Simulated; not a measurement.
# Li4F8I4, a composed functional: a self-consistent calculation at fixed positions

Program: an electronic-structure code (development build), plane waves with its own PAW datasets. The cell is a known structure type with other elements put in, then strained and with its atoms displaced. It was generated, and needn't be a real material.

## Input

Lengths are in Å, energies in eV and positions fractional. Keys for the starting density, mixing and convergence are left out.

```yaml
crystal:
  lattice:
    - [5.91738, -0.03262, 0.139573]
    - [2.989911, -5.581108, 0.071184]
    - [0.495341, -0.001803, -7.796061]
  atoms:
    - { symbol: Li, position: [0.422045, 0.60147, 0.654623] }
    - { symbol: Li, position: [0.938777, 0.658572, 0.850832] }
    - { symbol: Li, position: [0.617826, 0.362323, 0.347882] }
    - { symbol: Li, position: [0.023865, 0.404661, 0.145474] }
    - { symbol: F, position: [0.701734, 0.61797, 0.755098] }
    - { symbol: F, position: [0.322612, 0.343795, 0.265003] }
    - { symbol: I, position: [0.658372, 0.200336, 0.938669] }
    - { symbol: I, position: [0.133347, 0.176696, 0.578988] }
    - { symbol: I, position: [0.343711, 0.81523, 0.075975] }
    - { symbol: I, position: [0.867164, 0.814308, 0.431453] }
    - { symbol: F, position: [0.099234, 0.758536, 0.757998] }
    - { symbol: F, position: [0.879933, 0.216315, 0.234729] }
    - { symbol: F, position: [0.586722, 0.284714, 0.57786] }
    - { symbol: F, position: [0.132353, 0.279334, 0.902518] }
    - { symbol: F, position: [0.404281, 0.727182, 0.425361] }
    - { symbol: F, position: [0.854672, 0.723842, 0.08297] }
kpoints:
  mp_grid: { grid: [4, 3, 3], shift: [0.5, 0.0, 0.5] }
magnetization:
  spin_polarized: false
scf:
  occupations: { method: fermi_dirac, width: 0.0248 }
  lower_state_search: "off"
hamiltonian:
  pseudopotentials: { kind: paw }
  xc:
    exchange: { pbe: { weight: 1.0, kappa: 0.976, mu: 0.1243 } }
    correlation: pbe
total_charge: -1
basis:
  ecutwfc: 420
```

## Result

- Free energy: -36895.7055 eV per cell, -2305.9816 eV per atom (its zero depends on the PAW datasets)
- Energy extrapolated to zero smearing: -36895.6833 eV per cell
- Valence electrons: 137
- k-points at the start of the run: 18
- Spin: not polarised

Electrons near each atom are the smooth valence density's integral over a sphere (radii in Å: Li 1.40, F 0.96, I 1.40). The spheres may overlap, only waves up to 11 Å⁻¹ are summed, and the values aren't ionic charges.

| Atom | Electrons |
|---|---|
| Li 1 | 3.99 |
| Li 2 | 5.70 |
| Li 3 | 4.62 |
| Li 4 | 3.83 |
| F 5 | 6.66 |
| F 6 | 6.64 |
| I 7 | 14.81 |
| I 8 | 14.76 |
| I 9 | 14.81 |
| I 10 | 14.81 |
| F 11 | 6.72 |
| F 12 | 6.70 |
| F 13 | 6.66 |
| F 14 | 6.61 |
| F 15 | 6.62 |
| F 16 | 6.66 |

Long-wave Fourier components of the smooth valence density, as its integral over the cell times exp(-iG·r), in electrons:

| h k l | d, Å | Re | Im |
|---|---|---|---|
| 0 0 1 | 7.806 | 0.53 | 0.39 |
| 0 1 0 | 5.564 | 3.50 | -0.61 |
| 1 1 0 | 5.247 | 7.07 | -0.13 |
| 1 0 0 | 5.199 | 6.63 | 2.16 |
| 0 1 -1 | 4.531 | -6.89 | 2.32 |
| 0 1 1 | 4.531 | 5.07 | -2.97 |
| 1 1 1 | 4.427 | 4.49 | -2.07 |
| 1 0 1 | 4.399 | -7.54 | 4.56 |
| 1 1 -1 | 4.285 | -0.65 | -0.19 |
| 1 0 -1 | 4.258 | -5.13 | -0.58 |
| 0 0 2 | 3.903 | 15.4 | -1.06 |
| 0 1 -2 | 3.195 | 16.0 | 3.17 |
| 0 1 2 | 3.195 | 14.9 | -0.91 |
| 1 1 2 | 3.186 | -20.5 | -0.74 |

This state isn't known to be the ground state.
